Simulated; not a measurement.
# ZnAgF3, r2SCAN: a self-consistent calculation at fixed positions

Program: an electronic-structure code (development build), plane waves with its own PAW datasets. The cell is strained, with displaced atoms. It was generated, and needn't be a real material.

## Input

Lengths are in Å, energies in eV and positions fractional. Keys for the starting density, mixing and convergence are left out.

```yaml
crystal:
  lattice:
    - [3.732761, -0.121048, 0.039546]
    - [-0.121048, 3.795737, -0.007917]
    - [0.039546, -0.007917, 3.82148]
  atoms:
    - { symbol: Zn, position: [0.49453, 0.501775, 0.483614] }
    - { symbol: Ag, position: [0.008949, 0.002204, 0.996118] }
    - { symbol: F, position: [0.488656, 0.509803, 0.007082] }
    - { symbol: F, position: [0.978378, 0.508821, 0.507427] }
    - { symbol: F, position: [0.493956, 0.010262, 0.488974] }
kpoints:
  mp_grid: { grid: [5, 5, 5], shift: [0.5, 0.0, 0.0] }
magnetization:
  spin_polarized: false
scf:
  occupations: { method: methfessel_paxton, width: 0.2431 }
  lower_state_search: "off"
hamiltonian:
  pseudopotentials: { kind: paw }
  xc: r2scan
basis:
  ecutwfc: 500
```

## Result

- Free energy: -13359.4422 eV per cell, -2671.8884 eV per atom (its zero depends on the PAW datasets)
- Energy extrapolated to zero smearing: -13359.4422 eV per cell
- Valence electrons: 52
- k-points at the start of the run: 63
- Spin: not polarised

Electrons near each atom are the smooth valence density's integral over a sphere (radii in Å: Zn 1.40, Ag 1.40, F 0.96). The spheres may overlap, only waves up to 11 Å⁻¹ are summed, and the values aren't ionic charges.

| Atom | Electrons |
|---|---|
| Zn 1 | 12.87 |
| Ag 2 | 17.78 |
| F 3 | 6.81 |
| F 4 | 6.82 |
| F 5 | 6.81 |

Long-wave Fourier components of the smooth valence density, as its integral over the cell times exp(-iG·r), in electrons:

| h k l | d, Å | Re | Im |
|---|---|---|---|
| 0 0 1 | 3.821 | -0.79 | -1.01 |
| 0 1 0 | 3.790 | -0.85 | 0.22 |
| 1 0 0 | 3.726 | -0.94 | -0.97 |
| 1 -1 0 | 2.747 | 14.8 | -0.98 |
| 1 0 1 | 2.696 | 14.4 | 0.67 |
| 0 1 -1 | 2.695 | 14.5 | -0.62 |
| 0 1 1 | 2.687 | 14.4 | 0.85 |
| 1 0 -1 | 2.640 | 14.3 | -3.15 |
| 1 1 0 | 2.576 | 14.0 | -0.83 |
| 1 -1 1 | 2.249 | 16.2 | 0.59 |
| 1 -1 -1 | 2.212 | 15.8 | 1.74 |
| 1 1 1 | 2.148 | 15.5 | -1.12 |
| 1 1 -1 | 2.124 | 15.1 | 0.04 |
| 0 0 2 | 1.910 | 25.5 | 1.51 |

This state isn't known to be the ground state.
